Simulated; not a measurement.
# Ta2O5Ag2, PBE: a self-consistent calculation at fixed positions

Program: an electronic-structure code (development build), plane waves with its own PAW datasets. The cell is a crystal's, with a point defect. It was generated, and needn't be a real material.

## Input

Lengths are in Å, energies in eV and positions fractional. Keys for the starting density, mixing and convergence are left out.

```yaml
crystal:
  lattice:
    - [5.602968, 0.01357, -0.158813]
    - [-2.789732, 4.896982, 0.033783]
    - [-0.13918, -3.312744, 4.611535]
  atoms:
    - { symbol: Ta, position: [0.00314, 0.999863, 0.995039] }
    - { symbol: Ta, position: [0.493722, 0.996911, 0.493733] }
    - { symbol: O, position: [0.815434, 0.518299, 0.765058] }
    - { symbol: O, position: [0.235654, 0.040572, 0.745564] }
    - { symbol: O, position: [0.698336, 0.948571, 0.753504] }
    - { symbol: O, position: [0.740561, 0.934212, 0.249937] }
    - { symbol: O, position: [0.312386, 0.055759, 0.249675] }
    - { symbol: Ag, position: [0.240722, 0.483983, 0.7326] }
    - { symbol: Ag, position: [0.753548, 0.500352, 0.255906] }
kpoints:
  mp_grid: { grid: [4, 5, 4], shift: [0.5, 0.0, 0.0] }
magnetization:
  spin_polarized: false
scf:
  occupations: { method: fermi_dirac }
  lower_state_search: "off"
hamiltonian:
  pseudopotentials: { kind: paw }
  xc: pbe
basis:
  ecutwfc: 420
```

## Result

- Free energy: -37884.7607 eV per cell, -4209.4179 eV per atom (its zero depends on the PAW datasets)
- Energy extrapolated to zero smearing: -37884.7202 eV per cell
- Valence electrons: 94
- k-points at the start of the run: 40
- Spin: not polarised

Electrons near each atom are the smooth valence density's integral over a sphere (radii in Å: Ta 1.40, O 0.95, Ag 1.40). The spheres may overlap, only waves up to 11 Å⁻¹ are summed, and the values aren't ionic charges.

| Atom | Electrons |
|---|---|
| Ta 1 | 11.59 |
| Ta 2 | 11.39 |
| O 3 | 5.72 |
| O 4 | 5.69 |
| O 5 | 5.74 |
| O 6 | 5.65 |
| O 7 | 5.77 |
| Ag 8 | 17.83 |
| Ag 9 | 17.84 |

Long-wave Fourier components of the smooth valence density, as its integral over the cell times exp(-iG·r), in electrons:

| h k l | d, Å | Re | Im |
|---|---|---|---|
| 0 1 -1 | 4.645 | 0.83 | 4.95 |
| 1 -1 0 | 4.633 | 2.16 | -5.45 |
| 0 0 1 | 4.575 | -1.82 | 5.06 |
| 1 0 0 | 4.506 | -0.09 | 4.46 |
| 1 0 -1 | 4.086 | -8.90 | -2.30 |
| 0 1 0 | 3.955 | 1.00 | -0.03 |
| 1 -1 1 | 3.889 | -9.00 | -1.06 |
| 1 -1 -1 | 2.856 | 32.5 | -1.26 |
| 0 1 -2 | 2.836 | 24.3 | -1.46 |
| 1 1 -1 | 2.827 | 30.7 | 0.93 |
| 1 -2 1 | 2.818 | 30.3 | 0.03 |
| 2 -1 0 | 2.798 | 23.2 | -3.08 |
| 1 0 1 | 2.730 | 31.5 | 4.91 |
| 1 1 -2 | 2.455 | 7.73 | 3.52 |

This state isn't known to be the ground state.
